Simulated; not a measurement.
# Mn2Rb2As2, a composed functional: a self-consistent calculation at fixed positions

Program: an electronic-structure code (development build), plane waves with its own PAW datasets. The cell is a known structure type with other elements put in, then strained and with its atoms displaced. It was generated, and needn't be a real material.

## Input

Lengths are in Å, energies in eV and positions fractional. Keys for the starting density, mixing and convergence are left out.

```yaml
crystal:
  lattice:
    - [4.807066, 0.025538, 0.005662]
    - [0.025538, 4.755428, -0.00433]
    - [0.009966, -0.007621, 8.452111]
  atoms:
    - { symbol: Mn, position: [0.996158, 0.002603, 0.996493], spin: 4.5 }
    - { symbol: Mn, position: [0.497972, 0.505873, 0.998308], spin: -4.5 }
    - { symbol: Rb, position: [0.512828, 0.009469, 0.671482] }
    - { symbol: Rb, position: [0.993389, 0.496944, 0.334061] }
    - { symbol: As, position: [0.494106, 0.012299, 0.189135] }
    - { symbol: As, position: [0.004576, 0.503118, 0.811229] }
kpoints:
  mp_grid: { grid: [4, 4, 2], shift: [0, 0, 0] }
magnetization:
  spin_polarized: true
scf:
  occupations: { method: fermi_dirac }
hamiltonian:
  pseudopotentials: { kind: paw }
  xc:
    exchange: pbe
    correlation: pbe
    exx: { coeff: 0.32, omega: 0.278 }
basis:
  ecutwfc: 420
```

## Result

- Free energy: -24055.6696 eV per cell, -4009.2783 eV per atom (its zero depends on the PAW datasets)
- Energy extrapolated to zero smearing: -24055.6694 eV per cell
- Valence electrons: 78
- k-points at the start of the run: 20
- Spin: collinear
- Total spin moment of the cell: about 0.0 μB

Electrons near each atom are the smooth valence density's integral over a sphere (radii in Å: Mn 1.40, Rb 1.40, As 1.40). The spheres may overlap, only waves up to 11 Å⁻¹ are summed, and the values aren't ionic charges. The spin moments are the program's own, from other spheres that don't overlap.

| Atom | Electrons | Spin moment, μB |
|---|---|---|
| Mn 1 | 13.68 | 4.62 |
| Mn 2 | 13.68 | -4.63 |
| Rb 3 | 7.47 | 0.00 |
| Rb 4 | 7.47 | 0.00 |
| As 5 | 13.97 | 0.00 |
| As 6 | 13.99 | 0.00 |

Long-wave Fourier components of the smooth valence density, as its integral over the cell times exp(-iG·r), in electrons:

| h k l | d, Å | Re | Im |
|---|---|---|---|
| 0 0 1 | 8.452 | 31.3 | 0.57 |
| 1 0 0 | 4.807 | 0.02 | 0.07 |
| 0 1 0 | 4.755 | -0.04 | -0.97 |
| 0 0 2 | 4.226 | 0.34 | 1.04 |
| 1 0 1 | 4.183 | -0.46 | 12.2 |
| 1 0 -1 | 4.174 | 0.14 | -13.2 |
| 0 1 -1 | 4.148 | 1.03 | 12.5 |
| 0 1 1 | 4.141 | -0.74 | -12.1 |
| 1 1 0 | 3.399 | -9.49 | 1.17 |
| 1 -1 0 | 3.363 | -9.37 | -0.16 |
| 1 0 2 | 3.178 | 0.35 | 22.7 |
| 1 0 -2 | 3.170 | 0.20 | -22.0 |
| 0 1 -2 | 3.162 | 0.58 | 22.6 |
| 0 1 2 | 3.156 | -1.12 | -20.9 |

This state isn't known to be the ground state.
